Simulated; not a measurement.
# Ga4Au4Ca4, a composed functional: a self-consistent calculation at fixed positions

Program: an electronic-structure code (development build), plane waves with its own PAW datasets. The cell matches entry 1510615 of the Crystallography Open Database, at 0.989 times its volume per atom.

## Input

Lengths are in Å, energies in eV and positions fractional. Keys for the starting density, mixing and convergence are left out.

```yaml
crystal:
  lattice:
    - [7.255028, 0.0, 0.0]
    - [0.0, 4.525177, 0.0]
    - [0.0, 0.0, 7.704358]
  atoms:
    - { symbol: Ga, position: [0.1807, 0.25, 0.0792] }
    - { symbol: Ga, position: [0.3193, 0.75, 0.5792] }
    - { symbol: Ga, position: [0.6807, 0.25, 0.4208] }
    - { symbol: Ga, position: [0.8193, 0.75, 0.9208] }
    - { symbol: Au, position: [0.2947, 0.25, 0.4063] }
    - { symbol: Au, position: [0.2053, 0.75, 0.9063] }
    - { symbol: Au, position: [0.7947, 0.25, 0.0937] }
    - { symbol: Au, position: [0.7053, 0.75, 0.5937] }
    - { symbol: Ca, position: [0.0062, 0.25, 0.6994] }
    - { symbol: Ca, position: [0.4938, 0.75, 0.1994] }
    - { symbol: Ca, position: [0.5062, 0.25, 0.8006] }
    - { symbol: Ca, position: [0.9938, 0.75, 0.3006] }
kpoints:
  mp_grid: { grid: [3, 4, 3], shift: [0.0, 0.5, 0.5] }
magnetization:
  spin_polarized: false
scf:
  occupations: { method: fermi_dirac, width: 0.0135 }
  lower_state_search: "off"
hamiltonian:
  pseudopotentials: { kind: paw }
  xc: { exchange: r2scan, correlation: pbesol }
basis:
  ecutwfc: 500
```

## Result

- Free energy: -75200.2931 eV per cell, -6266.6911 eV per atom (its zero depends on the PAW datasets)
- Energy extrapolated to zero smearing: -75200.2909 eV per cell
- Valence electrons: 168
- k-points at the start of the run: 8
- Spin: not polarised

Electrons near each atom are the smooth valence density's integral over a sphere (radii in Å: Ga 1.40, Au 1.40, Ca 1.40). The spheres may overlap, only waves up to 11 Å⁻¹ are summed, and the values aren't ionic charges.

| Atom | Electrons |
|---|---|
| Ga 1 | 12.10 |
| Ga 2 | 12.10 |
| Ga 3 | 12.10 |
| Ga 4 | 12.10 |
| Au 5 | 17.99 |
| Au 6 | 17.99 |
| Au 7 | 17.99 |
| Au 8 | 17.99 |
| Ca 9 | 8.46 |
| Ca 10 | 8.46 |
| Ca 11 | 8.46 |
| Ca 12 | 8.46 |

Long-wave Fourier components of the smooth valence density, as its integral over the cell times exp(-iG·r), in electrons:

| h k l | d, Å | Re | Im |
|---|---|---|---|
| 1 0 1 | 5.282 | 21.9 | 0.00 |
| 1 0 -1 | 5.282 | 21.9 | 0.00 |
| 0 1 1 | 3.902 | -25.5 | 0.00 |
| 0 1 -1 | 3.902 | 25.5 | 0.00 |
| 0 0 2 | 3.852 | 22.2 | 0.00 |
| 2 0 0 | 3.627 | -46.3 | 0.00 |
| 1 1 1 | 3.436 | 11.0 | 0.00 |
| 1 1 -1 | 3.436 | 11.0 | 0.00 |
| 1 -1 1 | 3.436 | -11.0 | 0.00 |
| 1 -1 -1 | 3.436 | -11.0 | 0.00 |
| 1 0 2 | 3.402 | 16.1 | 0.00 |
| 1 0 -2 | 3.402 | -16.1 | 0.00 |
| 2 0 1 | 3.282 | 2.70 | 0.00 |
| 2 0 -1 | 3.282 | -2.70 | 0.00 |

This state isn't known to be the ground state.
